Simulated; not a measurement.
# Cu5Sm, PBE +U: a self-consistent calculation at fixed positions

Program: an electronic-structure code (development build), plane waves with its own PAW datasets. The cell is a known structure type with other elements put in, at an estimated volume. It was generated, and needn't be a real material.

## Input

Lengths are in Å, energies in eV and positions fractional. Keys for the starting density, mixing and convergence are left out.

```yaml
crystal:
  lattice:
    - [2.55206179, 4.4203001, 0.0]
    - [-2.55206179, 4.4203001, 0.0]
    - [0.0, 0.0, 4.21622752]
  atoms:
    - { symbol: Cu, position: [0.3333, 0.3334, 0.0], spin: 1.0 }
    - { symbol: Cu, position: [0.6666, 0.6667, 0.0], spin: -1.0 }
    - { symbol: Cu, position: [0.5, 0.5, 0.5], spin: 1.0 }
    - { symbol: Cu, position: [0.5, 0.0, 0.5], spin: -1.0 }
    - { symbol: Cu, position: [0.0, 0.5, 0.5], spin: 1.0 }
    - { symbol: Sm, position: [0.0, 0.0, 0.0], spin: -5.0 }
kpoints:
  mp_grid: { grid: [4, 4, 4], shift: [0.0, 0.0, 0.0] }
magnetization:
  spin_polarized: true
scf:
  occupations: { method: fermi_dirac }
hamiltonian:
  pseudopotentials: { kind: paw }
  xc: pbe
  hubbard:
    projectors: all-electron-ortho-atomic
    sites:
      - { species: Cu, l: d, u_eff: 4.04 }
      - { species: Sm, l: f, u_eff: 6.93 }
basis:
  ecutwfc: 420
```

## Result

- Free energy: -41368.4555 eV per cell, -6894.7426 eV per atom (its zero depends on the PAW datasets)
- Energy extrapolated to zero smearing: -41368.4156 eV per cell
- Valence electrons: 111
- k-points at the start of the run: 30
- Spin: collinear
- Total spin moment of the cell: about -6.3 μB

Electrons near each atom are the smooth valence density's integral over a sphere (radii in Å: Cu 1.40, Sm 1.40). The spheres may overlap, only waves up to 11 Å⁻¹ are summed, and the values aren't ionic charges. The spin moments are the program's own, from other spheres that don't overlap.

| Atom | Electrons | Spin moment, μB |
|---|---|---|
| Cu 1 | 18.64 | -0.01 |
| Cu 2 | 18.64 | -0.01 |
| Cu 3 | 18.68 | -0.02 |
| Cu 4 | 18.69 | -0.02 |
| Cu 5 | 18.69 | -0.02 |
| Sm 6 | 13.87 | -5.86 |

Long-wave Fourier components of the smooth valence density, as its integral over the cell times exp(-iG·r), in electrons:

| h k l | d, Å | Re | Im |
|---|---|---|---|
| 0 1 0 | 4.420 | -21.7 | 0.01 |
| 1 0 0 | 4.420 | -21.7 | -0.01 |
| 1 1 0 | 4.420 | -21.7 | 0.00 |
| 0 0 1 | 4.216 | -4.99 | 0.00 |
| 0 1 1 | 3.051 | 9.01 | 0.00 |
| 0 1 -1 | 3.051 | 9.01 | 0.00 |
| 1 0 1 | 3.051 | 9.01 | 0.00 |
| 1 0 -1 | 3.051 | 9.01 | 0.00 |
| 1 1 1 | 3.051 | 9.01 | 0.00 |
| 1 1 -1 | 3.051 | 9.01 | 0.00 |
| 1 -1 0 | 2.552 | 20.9 | 0.02 |
| 1 2 0 | 2.552 | 20.9 | -0.01 |
| 2 1 0 | 2.552 | 20.9 | 0.01 |
| 0 2 0 | 2.210 | 30.8 | 0.01 |

This state isn't known to be the ground state. An open f shell has many self-consistent states, and a run often ends in a higher one.
